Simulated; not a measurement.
# Sn2F6, a composed functional: a self-consistent calculation at fixed positions

Program: an electronic-structure code (development build), plane waves with its own PAW datasets. The cell is strained, with displaced atoms. It was generated, and needn't be a real material.

## Input

Lengths are in Å, energies in eV and positions fractional. Keys for the starting density, mixing and convergence are left out.

```yaml
crystal:
  lattice:
    - [0.12194, 4.139415, 4.165832]
    - [4.317918, 0.147703, 4.140069]
    - [4.517822, 4.313557, -0.052202]
  atoms:
    - { symbol: Sn, position: [0.992553, 0.984481, 0.022545] }
    - { symbol: Sn, position: [0.494735, 0.525519, 0.508206] }
    - { symbol: F, position: [0.739186, 0.282127, 0.267911] }
    - { symbol: F, position: [0.263435, 0.725012, 0.277143] }
    - { symbol: F, position: [0.273281, 0.716031, 0.718696] }
    - { symbol: F, position: [0.736278, 0.261694, 0.72684] }
    - { symbol: F, position: [0.300698, 0.270751, 0.717566] }
    - { symbol: F, position: [0.698842, 0.728584, 0.277931] }
kpoints:
  mp_grid: { grid: [2, 2, 2], shift: [0, 0, 0] }
magnetization:
  spin_polarized: false
scf:
  occupations: { method: fermi_dirac, width: 0.0285 }
hamiltonian:
  pseudopotentials: { kind: paw }
  xc:
    exchange: pbe
    correlation: pbe
    exx: { coeff: 0.143, omega: 0.168 }
basis:
  ecutwfc: 420
```

## Result

The hybrid ran on the mesh above. Its free energy and density were then corrected to a 4×4×4 mesh, by adding the change that a PBE run showed between the two meshes.

- Free energy: -16902.9101 eV per cell, -2112.8638 eV per atom (its zero depends on the PAW datasets)
- Valence electrons: 70
- k-points at the start of the run: 8
- Spin: not polarised

Electrons near each atom are the smooth valence density's integral over a sphere (radii in Å: Sn 1.40, F 0.96). The spheres may overlap, only waves up to 11 Å⁻¹ are summed, and the values aren't ionic charges.

| Atom | Electrons |
|---|---|
| Sn 1 | 11.93 |
| Sn 2 | 14.16 |
| F 3 | 6.73 |
| F 4 | 6.80 |
| F 5 | 6.88 |
| F 6 | 6.80 |
| F 7 | 6.79 |
| F 8 | 6.92 |

Long-wave Fourier components of the smooth valence density, as its integral over the cell times exp(-iG·r), in electrons:

| h k l | d, Å | Re | Im |
|---|---|---|---|
| 0 0 1 | 5.040 | -6.49 | -1.03 |
| 1 1 1 | 4.959 | -8.07 | 1.68 |
| 1 0 0 | 4.775 | -6.42 | 0.20 |
| 0 1 0 | 4.738 | -5.64 | 2.48 |
| 0 1 1 | 4.347 | 33.4 | -2.49 |
| 1 1 0 | 4.178 | 33.5 | 0.28 |
| 1 0 1 | 4.144 | 32.5 | -0.74 |
| 1 1 2 | 3.119 | 6.35 | -3.39 |
| 1 0 -1 | 3.040 | 6.76 | 3.37 |
| 1 2 1 | 2.986 | 6.52 | -1.39 |
| 0 1 -1 | 2.950 | 5.64 | 0.20 |
| 2 1 1 | 2.934 | 6.78 | -1.58 |
| 1 -1 0 | 2.892 | 5.26 | 2.00 |
| 0 1 2 | 2.672 | 0.69 | 0.93 |

This state isn't known to be the ground state.
